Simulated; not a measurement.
# BaTe2O6, r2SCAN: a self-consistent calculation at fixed positions

Program: an electronic-structure code (development build), plane waves with its own PAW datasets. The cell is a known structure type with other elements put in, at an estimated volume. It was generated, and needn't be a real material.

## Input

Lengths are in Å, energies in eV and positions fractional. Keys for the starting density, mixing and convergence are left out.

```yaml
crystal:
  lattice:
    - [2.713426, 4.699789, 0.0]
    - [-2.713426, 4.699789, 0.0]
    - [0.0, 0.0, 5.894063]
  atoms:
    - { symbol: Ba, position: [0.0, 0.0, 0.0] }
    - { symbol: Te, position: [0.33333, 0.33334, 0.5] }
    - { symbol: Te, position: [0.66667, 0.66666, 0.5] }
    - { symbol: O, position: [0.3875, 0.6125, 0.3159] }
    - { symbol: O, position: [0.0, 0.3875, 0.3159] }
    - { symbol: O, position: [0.6125, 0.0, 0.3159] }
    - { symbol: O, position: [0.0, 0.6125, 0.6841] }
    - { symbol: O, position: [0.6125, 0.3875, 0.6841] }
    - { symbol: O, position: [0.3875, 0.0, 0.6841] }
kpoints:
  mp_grid: { grid: [4, 4, 3], shift: [0.0, 0.0, 0.5] }
magnetization:
  spin_polarized: false
scf:
  occupations: { method: fermi_dirac }
  lower_state_search: "off"
hamiltonian:
  pseudopotentials: { kind: paw }
  xc: r2scan
basis:
  ecutwfc: 500
```

## Result

- Free energy: -23362.7616 eV per cell, -2595.8624 eV per atom (its zero depends on the PAW datasets)
- Energy extrapolated to zero smearing: -23362.7496 eV per cell
- Valence electrons: 78
- k-points at the start of the run: 9
- Spin: not polarised

Electrons near each atom are the smooth valence density's integral over a sphere (radii in Å: Ba 1.40, Te 1.40, O 0.95). The spheres may overlap, only waves up to 11 Å⁻¹ are summed, and the values aren't ionic charges.

| Atom | Electrons |
|---|---|
| Ba 1 | 7.29 |
| Te 2 | 14.81 |
| Te 3 | 14.81 |
| O 4 | 5.78 |
| O 5 | 5.78 |
| O 6 | 5.78 |
| O 7 | 5.78 |
| O 8 | 5.78 |
| O 9 | 5.78 |

Long-wave Fourier components of the smooth valence density, as the integral over the cell of the density times exp(-iG·r), in electrons:

| h k l | d, Å | Re | Im |
|---|---|---|---|
| 0 0 1 | 5.894 | -33.1 | 0.00 |
| 0 1 0 | 4.700 | -11.7 | 0.00 |
| 1 0 0 | 4.700 | -11.7 | 0.00 |
| 1 1 0 | 4.700 | -11.7 | 0.00 |
| 0 1 1 | 3.675 | 17.3 | 0.00 |
| 0 1 -1 | 3.675 | 17.3 | 0.00 |
| 1 0 1 | 3.675 | 17.3 | 0.00 |
| 1 0 -1 | 3.675 | 17.3 | 0.00 |
| 1 1 1 | 3.675 | 17.3 | 0.00 |
| 1 1 -1 | 3.675 | 17.3 | 0.00 |
| 0 0 2 | 2.947 | 3.25 | 0.00 |
| 1 2 0 | 2.713 | 8.09 | 0.00 |
| 2 1 0 | 2.713 | 8.09 | 0.00 |
| 1 -1 0 | 2.713 | 8.09 | 0.00 |

This state isn't known to be the ground state.
